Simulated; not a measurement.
# Au8Be6Sr2, PBE: a self-consistent calculation at fixed positions

Program: an electronic-structure code (development build), plane waves with its own PAW datasets. The cell is a known structure type with other elements put in, at an estimated volume. It was generated, and needn't be a real material.

## Input

Lengths are in Å, energies in eV and positions fractional. Keys for the starting density, mixing and convergence are left out.

```yaml
crystal:
  lattice:
    - [5.283889, 0.0, 0.0]
    - [-2.641944, 4.575982, 0.0]
    - [0.0, 0.0, 10.26634]
  atoms:
    - { symbol: Au, position: [0.66667, 0.33333, 0.25] }
    - { symbol: Au, position: [0.33333, 0.66667, 0.75] }
    - { symbol: Be, position: [0.0, 0.0, 0.0] }
    - { symbol: Be, position: [0.0, 0.0, 0.5] }
    - { symbol: Au, position: [0.66629, 0.0, 0.0] }
    - { symbol: Au, position: [0.33371, 0.33371, 0.5] }
    - { symbol: Au, position: [0.0, 0.66629, 0.0] }
    - { symbol: Au, position: [0.66629, 0.0, 0.5] }
    - { symbol: Au, position: [0.33371, 0.33371, 0.0] }
    - { symbol: Au, position: [0.0, 0.66629, 0.5] }
    - { symbol: Sr, position: [0.33333, 0.66667, 0.25] }
    - { symbol: Sr, position: [0.66667, 0.33333, 0.75] }
    - { symbol: Be, position: [0.33333, 0.66667, 0.57075] }
    - { symbol: Be, position: [0.33334, 0.66667, 0.92925] }
    - { symbol: Be, position: [0.66667, 0.33333, 0.07075] }
    - { symbol: Be, position: [0.66667, 0.33334, 0.42925] }
kpoints:
  mp_grid: { grid: [4, 4, 2], shift: [0.0, 0.0, 0.5] }
magnetization:
  spin_polarized: false
scf:
  occupations: { method: fermi_dirac }
  lower_state_search: "off"
hamiltonian:
  pseudopotentials: { kind: paw }
  xc: pbe
basis:
  ecutwfc: 420
```

## Result

- Free energy: -112815.9065 eV per cell, -7050.9942 eV per atom (its zero depends on the PAW datasets)
- Energy extrapolated to zero smearing: -112815.8098 eV per cell
- Valence electrons: 184
- k-points at the start of the run: 4
- Spin: not polarised

Electrons near each atom are the smooth valence density's integral over a sphere (radii in Å: Au 1.40, Be 1.31, Sr 1.40). The spheres may overlap, only waves up to 11 Å⁻¹ are summed, and the values aren't ionic charges.

| Atom | Electrons |
|---|---|
| Au 1 | 18.36 |
| Au 2 | 18.36 |
| Be 3 | 6.67 |
| Be 4 | 6.67 |
| Au 5 | 18.57 |
| Au 6 | 18.57 |
| Au 7 | 18.57 |
| Au 8 | 18.57 |
| Au 9 | 18.57 |
| Au 10 | 18.57 |
| Sr 11 | 8.16 |
| Sr 12 | 8.16 |
| Be 13 | 5.81 |
| Be 14 | 5.81 |
| Be 15 | 5.81 |
| Be 16 | 5.81 |

Long-wave Fourier components of the smooth valence density, as its integral over the cell times exp(-iG·r), in electrons:

| h k l | d, Å | Re | Im |
|---|---|---|---|
| 0 0 2 | 5.133 | 55.1 | 0.00 |
| 0 1 0 | 4.576 | -22.1 | 0.00 |
| 1 -1 0 | 4.576 | -22.1 | 0.00 |
| 1 0 0 | 4.576 | -22.1 | 0.00 |
| 0 1 1 | 4.180 | -16.1 | 0.00 |
| 0 1 -1 | 4.180 | 16.1 | 0.00 |
| 1 0 1 | 4.180 | 16.1 | 0.00 |
| 1 0 -1 | 4.180 | -16.1 | 0.00 |
| 1 -1 1 | 4.180 | -16.1 | 0.00 |
| 1 -1 -1 | 4.180 | 16.1 | 0.00 |
| 0 1 2 | 3.416 | 18.9 | 0.00 |
| 0 1 -2 | 3.416 | 18.9 | 0.00 |
| 1 -1 2 | 3.416 | 18.9 | 0.00 |
| 1 -1 -2 | 3.416 | 18.9 | 0.00 |

This state isn't known to be the ground state.
